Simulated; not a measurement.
# Os2Cl2O6N6Cu4Te8, a composed functional: a self-consistent calculation at fixed positions

Program: an electronic-structure code (development build), plane waves with its own PAW datasets. The cell is a stack of two films. It was generated, and needn't be a real material.

## Input

Lengths are in Å, energies in eV and positions fractional. Keys for the starting density, mixing and convergence are left out.

```yaml
crystal:
  lattice:
    - [6.753755, 0.051228, 0.029445]
    - [-0.046928, -6.072253, -0.040784]
    - [0.058355, 0.088233, 13.365892]
  atoms:
    - { symbol: Os, position: [0.16639, 0.710388, 0.161506] }
    - { symbol: Os, position: [0.665209, 0.198014, 0.320644] }
    - { symbol: Cl, position: [0.170772, 0.082715, 0.161848] }
    - { symbol: Cl, position: [0.671947, 0.574689, 0.326175] }
    - { symbol: O, position: [0.165767, 0.46526, 0.355516] }
    - { symbol: O, position: [0.372423, 0.973012, 0.419559] }
    - { symbol: O, position: [0.867468, 0.479918, 0.069848] }
    - { symbol: O, position: [0.668838, 0.972399, 0.134061] }
    - { symbol: O, position: [0.465001, 0.473993, 0.067975] }
    - { symbol: O, position: [0.961066, 0.979315, 0.42031] }
    - { symbol: "N", position: [0.179741, 0.602554, 0.286872] }
    - { symbol: "N", position: [0.475169, 0.09825, 0.383776] }
    - { symbol: "N", position: [0.974522, 0.600314, 0.101813] }
    - { symbol: "N", position: [0.67303, 0.101661, 0.200851] }
    - { symbol: "N", position: [0.360573, 0.599265, 0.097019] }
    - { symbol: "N", position: [0.852923, 0.101132, 0.387846] }
    - { symbol: Cu, position: [0.9029, 0.396346, 0.61997] }
    - { symbol: Cu, position: [0.896267, 0.903703, 0.844573] }
    - { symbol: Cu, position: [0.40134, 0.403863, 0.839485] }
    - { symbol: Cu, position: [0.401824, 0.908265, 0.61923] }
    - { symbol: Te, position: [0.282088, 0.01138, 0.794442] }
    - { symbol: Te, position: [0.509068, 0.515234, 0.673922] }
    - { symbol: Te, position: [0.015188, 0.784, 0.571239] }
    - { symbol: Te, position: [0.784496, 0.284063, 0.893962] }
    - { symbol: Te, position: [0.509133, 0.789533, 0.896136] }
    - { symbol: Te, position: [0.290203, 0.278745, 0.570309] }
    - { symbol: Te, position: [0.781084, 0.011442, 0.66774] }
    - { symbol: Te, position: [0.001867, 0.500039, 0.793529] }
kpoints:
  mp_grid: { grid: [3, 3, 2], shift: [0.5, 0.0, 0.5] }
magnetization:
  spin_polarized: false
scf:
  occupations: { method: gaussian, width: 0.0104 }
  lower_state_search: "off"
hamiltonian:
  pseudopotentials: { kind: paw }
  xc: { exchange: rpbe, correlation: lyp }
basis:
  ecutwfc: 420
```

## Result

- Free energy: -113048.5728 eV per cell, -4037.4490 eV per atom (its zero depends on the PAW datasets)
- Energy extrapolated to zero smearing: -113048.5720 eV per cell
- Valence electrons: 316
- k-points at the start of the run: 9
- Spin: not polarised

Electrons near each atom are the smooth valence density's integral over a sphere (radii in Å: Os 1.40, Cl 1.28, O 0.95, N 1.02, Cu 1.40, Te 1.40). The spheres may overlap, only waves up to 11 Å⁻¹ are summed, and the values aren't ionic charges.

| Atom | Electrons |
|---|---|
| Os 1 | 16.53 |
| Os 2 | 16.92 |
| Cl 3 | 6.32 |
| Cl 4 | 6.31 |
| O 5 | 5.85 |
| O 6 | 6.19 |
| O 7 | 6.25 |
| O 8 | 6.03 |
| O 9 | 6.22 |
| O 10 | 6.18 |
| N 11 | 5.50 |
| N 12 | 6.39 |
| N 13 | 6.45 |
| N 14 | 5.99 |
| N 15 | 6.31 |
| N 16 | 6.24 |
| Cu 17 | 18.64 |
| Cu 18 | 18.58 |
| Cu 19 | 18.68 |
| Cu 20 | 18.65 |
| Te 21 | 14.36 |
| Te 22 | 14.39 |
| Te 23 | 14.29 |
| Te 24 | 14.37 |
| Te 25 | 14.31 |
| Te 26 | 14.33 |
| Te 27 | 14.39 |
| Te 28 | 14.44 |

Long-wave Fourier components of the smooth valence density, as its integral over the cell times exp(-iG·r), in electrons:

| h k l | d, Å | Re | Im |
|---|---|---|---|
| 0 0 1 | 13.365 | -13.1 | 65.9 |
| 1 0 0 | 6.753 | -1.40 | 0.93 |
| 0 0 2 | 6.682 | -40.2 | -7.90 |
| 0 1 0 | 6.071 | 2.62 | -2.06 |
| 1 0 1 | 6.048 | -6.59 | 5.43 |
| 1 0 -1 | 6.007 | -4.10 | 7.79 |
| 0 1 -1 | 5.555 | -21.2 | 16.6 |
| 0 1 1 | 5.500 | -19.6 | 13.9 |
| 1 0 2 | 4.770 | -17.5 | -14.9 |
| 1 0 -2 | 4.730 | 22.1 | 8.96 |
| 1 -1 0 | 4.550 | -29.6 | -0.43 |
| 0 1 -2 | 4.523 | -20.6 | -9.12 |
| 1 1 0 | 4.481 | 14.8 | 22.5 |
| 0 1 2 | 4.464 | 21.2 | 16.5 |

This state isn't known to be the ground state.
